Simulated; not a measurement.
# B2Ag, r2SCAN0: a self-consistent calculation at fixed positions

Program: an electronic-structure code (development build), plane waves with its own PAW datasets. The cell is a known structure type with other elements put in, at an estimated volume. It was generated, and needn't be a real material.

## Input

Lengths are in Å, energies in eV and positions fractional. Keys for the starting density, mixing and convergence are left out.

```yaml
crystal:
  lattice:
    - [0.0, 2.492781, 2.492781]
    - [2.492781, 0.0, 2.492781]
    - [2.492781, 2.492781, 0.0]
  atoms:
    - { symbol: B, position: [0.25, 0.25, 0.25] }
    - { symbol: B, position: [0.75, 0.75, 0.75] }
    - { symbol: Ag, position: [0.0, 0.0, 0.0] }
kpoints:
  mp_grid: { grid: [4, 4, 4], shift: [0, 0, 0] }
magnetization:
  spin_polarized: false
scf:
  occupations: { method: fermi_dirac }
hamiltonian:
  pseudopotentials: { kind: paw }
  xc: r2scan0
basis:
  ecutwfc: 500
```

## Result

The hybrid ran on the mesh above. Its free energy and density were then corrected to a 6×6×6 mesh, by adding the change that an r2SCAN run showed between the two meshes.

- Free energy: -7910.8687 eV per cell, -2636.9562 eV per atom (its zero depends on the PAW datasets)
- Valence electrons: 25
- k-points at the start of the run: 8
- Spin: not polarised

Electrons near each atom are the smooth valence density's integral over a sphere (radii in Å: B 1.15, Ag 1.40). The spheres may overlap, only waves up to 11 Å⁻¹ are summed, and the values aren't ionic charges.

| Atom | Electrons |
|---|---|
| B 1 | 2.75 |
| B 2 | 2.75 |
| Ag 3 | 19.13 |

Long-wave Fourier components of the smooth valence density, as its integral over the cell times exp(-iG·r), in electrons:

| h k l | d, Å | Re | Im |
|---|---|---|---|
| 0 0 1 | 2.878 | 12.1 | 0.00 |
| 0 1 0 | 2.878 | 12.1 | 0.00 |
| 1 0 0 | 2.878 | 12.1 | 0.00 |
| 1 1 1 | 2.878 | 12.1 | 0.00 |
| 0 1 1 | 2.493 | 8.97 | 0.00 |
| 1 0 1 | 2.493 | 8.97 | 0.00 |
| 1 1 0 | 2.493 | 8.97 | 0.00 |
| 0 1 -1 | 1.763 | 7.15 | 0.00 |
| 1 0 -1 | 1.763 | 7.15 | 0.00 |
| 1 1 2 | 1.763 | 7.15 | 0.00 |
| 1 -1 0 | 1.763 | 7.15 | 0.00 |
| 1 2 1 | 1.763 | 7.15 | 0.00 |
| 2 1 1 | 1.763 | 7.15 | 0.00 |
| 0 1 2 | 1.503 | 4.94 | 0.00 |

This state isn't known to be the ground state.
